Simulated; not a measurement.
# PtSb, PBE: a self-consistent calculation at fixed positions

Program: an electronic-structure code (development build), plane waves with its own PAW datasets. The system is an isolated atom, molecule or cluster in a periodic box.

## Input

Lengths are in Å, energies in eV and positions fractional. Keys for the starting density, mixing and convergence are left out.

```yaml
crystal:
  lattice:
    - [5.77525, 0.0, 0.0]
    - [0.0, 9.041435, 0.0]
    - [0.0, 0.0, 7.934357]
  atoms:
    - { symbol: Pt, position: [0.874029, 0.473608, 0.633771] }
    - { symbol: Sb, position: [0.875223, 0.218856, 0.52298] }
kpoints:
  mp_grid: { grid: [1, 1, 1], shift: [0.0, 0.0, 0.0] }
magnetization:
  spin_polarized: false
scf:
  occupations: { method: fermi_dirac }
  lower_state_search: "off"
hamiltonian:
  pseudopotentials: { kind: paw }
  xc: pbe
basis:
  ecutwfc: 420
```

## Result

- Free energy: -19002.9963 eV per cell, -9501.4982 eV per atom (its zero depends on the PAW datasets)
- Energy extrapolated to zero smearing: -19002.8866 eV per cell
- Valence electrons: 33
- k-points at the start of the run: 1
- Spin: not polarised

Electrons near each atom are the smooth valence density's integral over a sphere (radii in Å: Pt 1.40, Sb 1.40). The spheres may overlap, only waves up to 11 Å⁻¹ are summed, and the values aren't ionic charges.

| Atom | Electrons |
|---|---|
| Pt 1 | 16.73 |
| Sb 2 | 12.94 |

Long-wave Fourier components of the smooth valence density, as its integral over the cell times exp(-iG·r), in electrons:

| h k l | d, Å | Re | Im |
|---|---|---|---|
| 0 1 0 | 9.041 | -14.2 | -16.5 |
| 0 0 1 | 7.934 | -24.5 | 14.4 |
| 0 1 1 | 5.964 | 11.9 | 2.83 |
| 0 1 -1 | 5.964 | 4.12 | 25.2 |
| 1 0 0 | 5.775 | 19.8 | 19.9 |
| 1 1 0 | 4.867 | 1.50 | -18.7 |
| 1 -1 0 | 4.867 | -18.5 | 1.37 |
| 1 0 1 | 4.669 | -23.7 | -6.30 |
| 1 0 -1 | 4.669 | -6.15 | -23.6 |
| 0 2 0 | 4.521 | 3.12 | 0.67 |
| 1 1 1 | 4.149 | 5.41 | 9.13 |
| 1 1 -1 | 4.149 | -13.0 | 17.9 |
| 1 -1 1 | 4.149 | 17.9 | -12.9 |
| 1 -1 -1 | 4.149 | 8.94 | 5.42 |

This state isn't known to be the ground state.
